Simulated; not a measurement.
# C2Y4, r2SCAN: a self-consistent calculation at fixed positions

Program: an electronic-structure code (development build), plane waves with its own PAW datasets. The cell is strained, with displaced atoms. It was generated, and needn't be a real material.

## Input

Lengths are in Å, energies in eV and positions fractional. Keys for the starting density, mixing and convergence are left out.

```yaml
crystal:
  lattice:
    - [5.549626, 3.124326, -0.123597]
    - [-1.860485, 3.142703, 0.04744]
    - [-0.135966, -2.083145, 6.081105]
  atoms:
    - { symbol: C, position: [0.990953, 0.976495, 0.013494] }
    - { symbol: C, position: [0.486252, 0.501842, 0.978903] }
    - { symbol: "Y", position: [0.152887, 0.390341, 0.759287] }
    - { symbol: "Y", position: [0.633023, 0.891796, 0.783978] }
    - { symbol: "Y", position: [0.376566, 0.117963, 0.238812] }
    - { symbol: "Y", position: [0.878837, 0.579961, 0.220859] }
kpoints:
  mp_grid: { grid: [3, 5, 3], shift: [0.0, 0.0, 0.0] }
magnetization:
  spin_polarized: false
scf:
  occupations: { method: gaussian, width: 0.0947 }
  lower_state_search: "off"
hamiltonian:
  pseudopotentials: { kind: paw }
  xc: r2scan
basis:
  ecutwfc: 500
```

## Result

- Free energy: -15944.2804 eV per cell, -2657.3801 eV per atom (its zero depends on the PAW datasets)
- Energy extrapolated to zero smearing: -15944.2739 eV per cell
- Valence electrons: 52
- k-points at the start of the run: 23
- Spin: not polarised

Electrons near each atom are the smooth valence density's integral over a sphere (radii in Å: C 1.06, Y 1.40). The spheres may overlap, only waves up to 11 Å⁻¹ are summed, and the values aren't ionic charges.

| Atom | Electrons |
|---|---|
| C 1 | 3.66 |
| C 2 | 3.72 |
| Y 3 | 8.88 |
| Y 4 | 8.92 |
| Y 5 | 8.80 |
| Y 6 | 8.90 |

Long-wave Fourier components of the smooth valence density, as its integral over the cell times exp(-iG·r), in electrons:

| h k l | d, Å | Re | Im |
|---|---|---|---|
| 1 0 0 | 6.229 | -0.77 | -0.88 |
| 0 0 1 | 6.079 | 11.9 | 0.15 |
| 1 0 -1 | 4.889 | -0.81 | 2.83 |
| 1 0 1 | 3.958 | 0.42 | -0.15 |
| 0 1 0 | 3.521 | -0.86 | -0.68 |
| 0 1 -1 | 3.472 | 1.08 | 1.19 |
| 1 -1 0 | 3.170 | 3.41 | 0.31 |
| 2 0 0 | 3.114 | 3.02 | 1.14 |
| 1 1 -1 | 3.091 | 6.01 | 0.53 |
| 2 0 -1 | 3.041 | -15.7 | 3.28 |
| 0 0 2 | 3.040 | -15.0 | 0.43 |
| 1 0 -2 | 2.988 | 0.64 | 3.96 |
| 1 -1 1 | 2.978 | -15.7 | 2.23 |
| 1 1 0 | 2.970 | -15.3 | 1.39 |

This state isn't known to be the ground state.
